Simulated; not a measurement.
# Se6Al4, a composed functional: a self-consistent calculation at fixed positions

Program: an electronic-structure code (development build), plane waves with its own PAW datasets. The cell is a slab in vacuum. It was generated, and needn't be a real material.

## Input

Lengths are in Å, energies in eV and positions fractional. Keys for the starting density, mixing and convergence are left out.

```yaml
crystal:
  lattice:
    - [7.063103, 0.0, 0.0]
    - [0.01152, 6.706222, 0.0]
    - [0.0, 0.0, 16.089052]
  atoms:
    - { symbol: Se, position: [0.191148, 0.489745, 0.15939] }
    - { symbol: Se, position: [0.701155, 0.307003, 0.15653] }
    - { symbol: Se, position: [0.067394, 0.997735, 0.046981] }
    - { symbol: Se, position: [0.583461, 0.814393, 0.050641] }
    - { symbol: Se, position: [0.340154, 0.97475, 0.266861] }
    - { symbol: Se, position: [0.850158, 0.816761, 0.260932] }
    - { symbol: Al, position: [0.97997, 0.322423, 0.080756] }
    - { symbol: Al, position: [0.463078, 0.494553, 0.077328] }
    - { symbol: Al, position: [0.117631, 0.828167, 0.185811] }
    - { symbol: Al, position: [0.640548, 0.96923, 0.189144] }
kpoints:
  mp_grid: { grid: [3, 3, 1], shift: [0.5, 0.5, 0.0] }
magnetization:
  spin_polarized: false
scf:
  occupations: { method: fermi_dirac }
  lower_state_search: "off"
hamiltonian:
  pseudopotentials: { kind: paw }
  xc: { exchange: { rpbe: 0.29, b88: 0.71 }, correlation: pbe }
basis:
  ecutwfc: 420
```

## Result

- Free energy: -35037.5697 eV per cell, -3503.7570 eV per atom (its zero depends on the PAW datasets)
- Energy extrapolated to zero smearing: -35037.5457 eV per cell
- Valence electrons: 108
- k-points at the start of the run: 5
- Spin: not polarised

Electrons near each atom are the smooth valence density's integral over a sphere (radii in Å: Se 1.40, Al 1.40). The spheres may overlap, only waves up to 11 Å⁻¹ are summed, and the values aren't ionic charges.

| Atom | Electrons |
|---|---|
| Se 1 | 15.28 |
| Se 2 | 15.21 |
| Se 3 | 15.04 |
| Se 4 | 15.03 |
| Se 5 | 15.11 |
| Se 6 | 15.30 |
| Al 7 | 2.27 |
| Al 8 | 2.08 |
| Al 9 | 2.47 |
| Al 10 | 2.47 |

Long-wave Fourier components of the smooth valence density, as its integral over the cell times exp(-iG·r), in electrons:

| h k l | d, Å | Re | Im |
|---|---|---|---|
| 0 0 1 | 16.089 | 51.4 | -75.2 |
| 0 0 2 | 8.044 | -18.0 | -46.7 |
| 1 0 0 | 7.063 | 2.55 | 1.10 |
| 0 1 0 | 6.706 | 21.8 | 15.4 |
| 1 0 1 | 6.467 | 1.75 | 0.28 |
| 1 0 -1 | 6.467 | 1.20 | 3.65 |
| 0 1 1 | 6.190 | 14.5 | -8.03 |
| 0 1 -1 | 6.190 | -3.01 | 14.3 |
| 0 0 3 | 5.363 | -6.28 | -1.93 |
| 1 0 2 | 5.308 | 1.75 | 0.01 |
| 1 0 -2 | 5.308 | -2.91 | 2.55 |
| 0 1 2 | 5.151 | -5.44 | 9.15 |
| 0 1 -2 | 5.151 | 9.13 | -10.7 |
| 1 1 0 | 4.867 | -1.66 | -2.54 |

This state isn't known to be the ground state.
